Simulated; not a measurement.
# Sr2Rh2C2O6, r2SCAN: a self-consistent calculation at fixed positions

Program: an electronic-structure code (development build), plane waves with its own PAW datasets. The cell is a known structure type with other elements put in, at an estimated volume. It was generated, and needn't be a real material.

## Input

Lengths are in Å, energies in eV and positions fractional. Keys for the starting density, mixing and convergence are left out.

```yaml
crystal:
  lattice:
    - [4.986364, 0.0, 0.0]
    - [-2.493182, 4.31832, 0.0]
    - [0.0, 0.0, 12.060132]
  atoms:
    - { symbol: Sr, position: [0.3333, 0.6667, 0.305] }
    - { symbol: Sr, position: [0.6666, 0.3333, 0.805] }
    - { symbol: Rh, position: [0.3333, 0.6667, 0.0] }
    - { symbol: Rh, position: [0.6666, 0.3333, 0.5] }
    - { symbol: C, position: [0.0, 0.0, 0.422] }
    - { symbol: C, position: [0.0, 0.0, 0.922] }
    - { symbol: O, position: [0.137, 0.863, 0.425] }
    - { symbol: O, position: [0.274, 0.137, 0.925] }
    - { symbol: O, position: [0.137, 0.274, 0.425] }
    - { symbol: O, position: [0.863, 0.137, 0.925] }
    - { symbol: O, position: [0.726, 0.863, 0.425] }
    - { symbol: O, position: [0.863, 0.726, 0.925] }
kpoints:
  mp_grid: { grid: [4, 4, 2], shift: [0.0, 0.0, 0.0] }
magnetization:
  spin_polarized: false
scf:
  occupations: { method: gaussian, width: 0.0353 }
  lower_state_search: "off"
hamiltonian:
  pseudopotentials: { kind: paw }
  xc: r2scan
basis:
  ecutwfc: 500
```

## Result

- Free energy: -23846.8299 eV per cell, -1987.2358 eV per atom (its zero depends on the PAW datasets)
- Energy extrapolated to zero smearing: -23846.8169 eV per cell
- Valence electrons: 98
- k-points at the start of the run: 14
- Spin: not polarised

Electrons near each atom are the smooth valence density's integral over a sphere (radii in Å: Sr 1.40, Rh 1.40, C 1.06, O 0.95). The spheres may overlap, only waves up to 11 Å⁻¹ are summed, and the values aren't ionic charges.

| Atom | Electrons |
|---|---|
| Sr 1 | 8.21 |
| Sr 2 | 8.21 |
| Rh 3 | 15.77 |
| Rh 4 | 15.77 |
| C 5 | 7.38 |
| C 6 | 7.38 |
| O 7 | 6.19 |
| O 8 | 6.19 |
| O 9 | 6.19 |
| O 10 | 6.19 |
| O 11 | 6.19 |
| O 12 | 6.19 |

Long-wave Fourier components of the smooth valence density, as its integral over the cell times exp(-iG·r), in electrons:

| h k l | d, Å | Re | Im |
|---|---|---|---|
| 0 0 2 | 6.030 | 42.1 | 42.8 |
| 0 1 0 | 4.318 | -2.53 | 0.00 |
| 1 0 0 | 4.318 | -2.54 | -0.01 |
| 1 -1 0 | 4.318 | -2.54 | -0.01 |
| 0 1 1 | 4.066 | 12.7 | 14.2 |
| 0 1 -1 | 4.066 | -12.7 | 14.2 |
| 1 0 1 | 4.066 | -12.7 | -14.2 |
| 1 0 -1 | 4.066 | 12.7 | -14.2 |
| 1 -1 1 | 4.066 | 12.7 | 14.2 |
| 1 -1 -1 | 4.066 | -12.7 | 14.2 |
| 0 1 2 | 3.511 | 1.39 | 9.56 |
| 0 1 -2 | 3.511 | 1.39 | -9.56 |
| 1 0 2 | 3.511 | 1.39 | 9.56 |
| 1 0 -2 | 3.511 | 1.38 | -9.57 |

This state isn't known to be the ground state.
